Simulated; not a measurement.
# O8InI2Rb, r2SCAN: a self-consistent calculation at fixed positions

Program: an electronic-structure code (development build), plane waves with its own PAW datasets. The cell is a known structure type with other elements put in, at an estimated volume. It was generated, and needn't be a real material.

## Input

Lengths are in Å, energies in eV and positions fractional. Keys for the starting density, mixing and convergence are left out.

```yaml
crystal:
  lattice:
    - [6.365498, 0.0, 0.0]
    - [-3.182749, 5.512685, 0.0]
    - [0.0, 0.0, 8.281688]
  atoms:
    - { symbol: O, position: [0.3333, 0.6667, 0.5] }
    - { symbol: O, position: [0.6667, 0.3333, 0.5] }
    - { symbol: In, position: [0.0, 0.0, 0.0] }
    - { symbol: I, position: [0.3333, 0.6667, 0.244] }
    - { symbol: I, position: [0.6667, 0.3333, 0.756] }
    - { symbol: O, position: [0.16, 0.84, 0.19] }
    - { symbol: O, position: [0.16, 0.32, 0.19] }
    - { symbol: O, position: [0.68, 0.84, 0.19] }
    - { symbol: O, position: [0.84, 0.16, 0.81] }
    - { symbol: O, position: [0.32, 0.16, 0.81] }
    - { symbol: O, position: [0.84, 0.68, 0.81] }
    - { symbol: Rb, position: [0.0, 0.0, 0.5] }
kpoints:
  mp_grid: { grid: [3, 3, 2], shift: [0.0, 0.0, 0.0] }
magnetization:
  spin_polarized: false
scf:
  occupations: { method: gaussian, width: 0.045 }
  lower_state_search: "off"
hamiltonian:
  pseudopotentials: { kind: paw }
  xc: r2scan
basis:
  ecutwfc: 500
```

## Result

- Free energy: -28477.0537 eV per cell, -2373.0878 eV per atom (its zero depends on the PAW datasets)
- Energy extrapolated to zero smearing: -28477.0494 eV per cell
- Valence electrons: 104
- k-points at the start of the run: 8
- Spin: not polarised

Electrons near each atom are the smooth valence density's integral over a sphere (radii in Å: O 0.95, In 1.40, I 1.40, Rb 1.40). The spheres may overlap, only waves up to 11 Å⁻¹ are summed, and the values aren't ionic charges.

| Atom | Electrons |
|---|---|
| O 1 | 5.38 |
| O 2 | 5.38 |
| In 3 | 11.03 |
| I 4 | 15.22 |
| I 5 | 15.22 |
| O 6 | 5.57 |
| O 7 | 5.57 |
| O 8 | 5.57 |
| O 9 | 5.57 |
| O 10 | 5.57 |
| O 11 | 5.57 |
| Rb 12 | 7.43 |

Long-wave Fourier components of the smooth valence density, as its integral over the cell times exp(-iG·r), in electrons:

| h k l | d, Å | Re | Im |
|---|---|---|---|
| 0 0 1 | 8.282 | 5.99 | 0.00 |
| 0 1 0 | 5.513 | 5.11 | 0.00 |
| 1 0 0 | 5.513 | 5.11 | 0.00 |
| 1 -1 0 | 5.513 | 5.09 | 0.00 |
| 0 1 1 | 4.589 | 40.8 | 0.00 |
| 0 1 -1 | 4.589 | -18.9 | 0.00 |
| 1 0 1 | 4.589 | -18.9 | 0.00 |
| 1 0 -1 | 4.589 | 40.8 | 0.00 |
| 1 -1 1 | 4.589 | 40.8 | 0.00 |
| 1 -1 -1 | 4.589 | -18.9 | 0.00 |
| 0 0 2 | 4.141 | -21.5 | 0.00 |
| 0 1 2 | 3.311 | 20.4 | 0.00 |
| 0 1 -2 | 3.311 | 7.61 | 0.00 |
| 1 0 2 | 3.311 | 7.61 | 0.00 |

This state isn't known to be the ground state.
